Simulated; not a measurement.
# GeBaP2O8, a composed functional: a self-consistent calculation at fixed positions

Program: an electronic-structure code (development build), plane waves with its own PAW datasets. The cell is strained, with displaced atoms. It was generated, and needn't be a real material.

## Input

Lengths are in Å, energies in eV and positions fractional. Keys for the starting density, mixing and convergence are left out.

```yaml
crystal:
  lattice:
    - [3.90366, 2.531258, 0.055599]
    - [3.822661, -2.404117, 0.037483]
    - [0.556271, -0.0168, -7.433898]
  atoms:
    - { symbol: Ge, position: [0.956608, 0.008923, 0.996793] }
    - { symbol: Ba, position: [0.010507, 0.961386, 0.514903] }
    - { symbol: P, position: [0.376166, 0.380045, 0.789833] }
    - { symbol: P, position: [0.648677, 0.606102, 0.169817] }
    - { symbol: O, position: [0.199497, 0.247721, 0.925784] }
    - { symbol: O, position: [0.793737, 0.774828, 0.053627] }
    - { symbol: O, position: [0.298963, 0.322902, 0.608903] }
    - { symbol: O, position: [0.693953, 0.68487, 0.358958] }
    - { symbol: O, position: [0.751745, 0.22743, 0.822681] }
    - { symbol: O, position: [0.746929, 0.255671, 0.179819] }
    - { symbol: O, position: [0.285099, 0.790845, 0.188882] }
    - { symbol: O, position: [0.261016, 0.722761, 0.794564] }
kpoints:
  mp_grid: { grid: [4, 5, 3], shift: [0.5, 0.5, 0.0] }
magnetization:
  spin_polarized: false
scf:
  occupations: { method: fermi_dirac }
  lower_state_search: "off"
hamiltonian:
  pseudopotentials: { kind: paw }
  xc: { exchange: { rpw86: 0.42, pbe: 0.58 }, correlation: lyp }
basis:
  ecutwfc: 420
```

## Result

- Free energy: -16366.5588 eV per cell, -1363.8799 eV per atom (its zero depends on the PAW datasets)
- Energy extrapolated to zero smearing: -16366.5588 eV per cell
- Valence electrons: 82
- k-points at the start of the run: 30
- Spin: not polarised

Electrons near each atom are the smooth valence density's integral over a sphere (radii in Å: Ge 1.40, Ba 1.40, P 1.39, O 0.95). The spheres may overlap, only waves up to 11 Å⁻¹ are summed, and the values aren't ionic charges.

| Atom | Electrons |
|---|---|
| Ge 1 | 15.86 |
| Ba 2 | 7.43 |
| P 3 | 10.64 |
| P 4 | 10.90 |
| O 5 | 6.01 |
| O 6 | 6.31 |
| O 7 | 5.98 |
| O 8 | 5.95 |
| O 9 | 6.07 |
| O 10 | 6.12 |
| O 11 | 5.94 |
| O 12 | 6.14 |

Long-wave Fourier components of the smooth valence density, as the integral over the cell of the density times exp(-iG·r), in electrons:

| h k l | d, Å | Re | Im |
|---|---|---|---|
| 0 0 1 | 7.440 | 18.7 | 1.33 |
| 1 0 0 | 4.219 | 10.7 | 2.82 |
| 0 1 0 | 4.094 | 9.67 | 0.40 |
| 1 1 0 | 3.854 | 18.0 | 2.40 |
| 0 0 2 | 3.720 | 4.78 | -1.01 |
| 1 0 1 | 3.716 | 22.7 | 7.45 |
| 0 1 1 | 3.647 | 21.5 | -2.51 |
| 1 0 -1 | 3.626 | -4.95 | 3.81 |
| 0 1 -1 | 3.529 | -3.34 | -1.09 |
| 1 1 1 | 3.514 | -1.09 | 1.78 |
| 1 1 -1 | 3.338 | 19.4 | -0.67 |
| 1 0 2 | 2.831 | 14.0 | 3.82 |
| 0 1 2 | 2.808 | 13.8 | -2.14 |
| 1 1 2 | 2.765 | -1.13 | 3.23 |

This state isn't known to be the ground state.
